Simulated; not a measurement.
# LiNd3, PBE: a self-consistent calculation at fixed positions

Program: an electronic-structure code (development build), plane waves with its own PAW datasets. The cell is a known structure type with other elements put in, at an estimated volume. It was generated, and needn't be a real material.

## Input

Lengths are in Å, energies in eV and positions fractional. Keys for the starting density, mixing and convergence are left out.

```yaml
crystal:
  lattice:
    - [0.0, 0.0, 5.80487952]
    - [3.32186797, 0.0, 0.0]
    - [1.66093449, 5.40341171, -2.90244026]
  atoms:
    - { symbol: Li, position: [0.981, 0.0, 0.0] }
    - { symbol: Nd, position: [0.5, 0.5, 0.0], spin: 3.0 }
    - { symbol: Nd, position: [0.062, 0.2455, 0.509], spin: 3.0 }
    - { symbol: Nd, position: [0.553, 0.7545, 0.491], spin: 3.0 }
  symmetry: { detect: false, time_reversal: true }
kpoints:
  mp_grid: { grid: [4, 6, 4], shift: [0.0, 0.5, 0.0] }
magnetization:
  spin_polarized: true
scf:
  occupations: { method: fermi_dirac }
  lower_state_search: "off"
hamiltonian:
  pseudopotentials: { kind: paw }
  xc: pbe
basis:
  ecutwfc: 420
```

## Result

- Free energy: -22196.8584 eV per cell, -5549.2146 eV per atom (its zero depends on the PAW datasets)
- Energy extrapolated to zero smearing: -22196.6479 eV per cell
- Valence electrons: 45
- k-points at the start of the run: 48
- Spin: collinear
- Total spin moment of the cell: about 11.9 μB

Electrons near each atom are the smooth valence density's integral over a sphere (radii in Å: Li 1.40, Nd 1.40). The spheres may overlap, only waves up to 11 Å⁻¹ are summed, and the values aren't ionic charges. The spin moments are the program's own, from other spheres that don't overlap.

| Atom | Electrons | Spin moment, μB |
|---|---|---|
| Li 1 | 2.68 | 0.07 |
| Nd 2 | 11.76 | 3.62 |
| Nd 3 | 11.77 | 3.59 |
| Nd 4 | 11.77 | 3.59 |

Long-wave Fourier components of the smooth valence density, as its integral over the cell times exp(-iG·r), in electrons:

| h k l | d, Å | Re | Im |
|---|---|---|---|
| 0 0 1 | 5.403 | -8.27 | 0.00 |
| 1 0 -1 | 5.114 | -8.24 | -0.26 |
| 1 0 0 | 5.114 | -8.24 | -0.27 |
| 0 1 1 | 3.175 | -4.69 | 0.00 |
| 0 1 0 | 3.175 | -4.68 | 0.00 |
| 1 0 -2 | 3.061 | -4.37 | 1.25 |
| 1 0 1 | 3.061 | -4.37 | 1.25 |
| 2 0 -1 | 2.902 | -1.26 | 8.66 |
| 1 1 0 | 2.883 | 3.61 | -11.3 |
| 1 -1 -1 | 2.883 | 3.61 | -11.3 |
| 0 0 2 | 2.702 | 18.7 | 0.00 |
| 2 0 -2 | 2.557 | 14.7 | -6.52 |
| 2 0 0 | 2.557 | 14.7 | -6.52 |
| 1 -1 -2 | 2.544 | 10.5 | 9.90 |

This state isn't known to be the ground state. An open f shell has many self-consistent states, and a run often ends in a higher one.
